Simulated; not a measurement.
# PbCH3Br2, PBE: a self-consistent calculation at fixed positions

Program: an electronic-structure code (development build), plane waves with its own PAW datasets. The system is an isolated atom, molecule or cluster in a periodic box.

## Input

Lengths are in Å, energies in eV and positions fractional. Keys for the starting density, mixing and convergence are left out.

```yaml
crystal:
  lattice:
    - [15.917656, 0.0, 0.0]
    - [0.0, 15.917656, 0.0]
    - [0.0, 0.0, 15.917656]
  atoms:
    - { symbol: Pb, position: [0.5, 0.5, 0.5] }
    - { symbol: C, position: [0.638256293, 0.5, 0.5] }
    - { symbol: H, position: [0.660853841, 0.5, 0.564641379] }
    - { symbol: H, position: [0.660853841, 0.444018924, 0.46767931] }
    - { symbol: H, position: [0.660853841, 0.555981076, 0.46767931] }
    - { symbol: Br, position: [0.416608477, 0.644438355, 0.5] }
    - { symbol: Br, position: [0.416608477, 0.355561645, 0.5] }
kpoints:
  mp_grid: { grid: [1, 1, 1], shift: [0.0, 0.0, 0.0] }
magnetization:
  spin_polarized: true
scf:
  occupations: { method: fermi_dirac, width: 0.0678 }
hamiltonian:
  pseudopotentials: { kind: paw }
  xc: pbe
basis:
  ecutwfc: 420
```

## Result

- Free energy: -17771.7356 eV per cell, -2538.8194 eV per atom (its zero depends on the PAW datasets)
- Energy extrapolated to zero smearing: -17771.7290 eV per cell
- Valence electrons: 35
- k-points at the start of the run: 1
- Spin: collinear
- Total spin moment of the cell: about 1.0 μB

Electrons near each atom are the smooth valence density's integral over a sphere (radii in Å: Pb 1.40, C 1.06, H 0.66, Br 1.40). The spheres may overlap, only waves up to 11 Å⁻¹ are summed, and the values aren't ionic charges. The spin moments are the program's own, from other spheres that don't overlap.

| Atom | Electrons | Spin moment, μB |
|---|---|---|
| Pb 1 | 12.01 | 0.08 |
| C 2 | 4.40 | 0.07 |
| H 3 | 0.86 | 0.00 |
| H 4 | 0.86 | 0.00 |
| H 5 | 0.86 | 0.00 |
| Br 6 | 6.01 | 0.17 |
| Br 7 | 6.01 | 0.17 |

Long-wave Fourier components of the smooth valence density, as its integral over the cell times exp(-iG·r), in electrons:

| h k l | d, Å | Re | Im |
|---|---|---|---|
| 0 0 1 | 15.918 | -34.0 | -0.01 |
| 0 1 0 | 15.918 | -28.5 | 0.00 |
| 1 0 0 | 15.918 | -29.4 | -1.57 |
| 0 1 1 | 11.255 | 27.7 | -0.01 |
| 0 1 -1 | 11.255 | 27.7 | 0.01 |
| 1 0 1 | 11.255 | 28.6 | 1.52 |
| 1 0 -1 | 11.255 | 28.6 | 1.51 |
| 1 1 0 | 11.255 | 24.0 | -1.05 |
| 1 -1 0 | 11.255 | 24.0 | -1.05 |
| 1 1 1 | 9.190 | -23.4 | 1.03 |
| 1 1 -1 | 9.190 | -23.4 | 1.01 |
| 1 -1 1 | 9.190 | -23.4 | 1.03 |
| 1 -1 -1 | 9.190 | -23.4 | 1.01 |
| 0 0 2 | 7.959 | 31.1 | 0.05 |

This state isn't known to be the ground state.
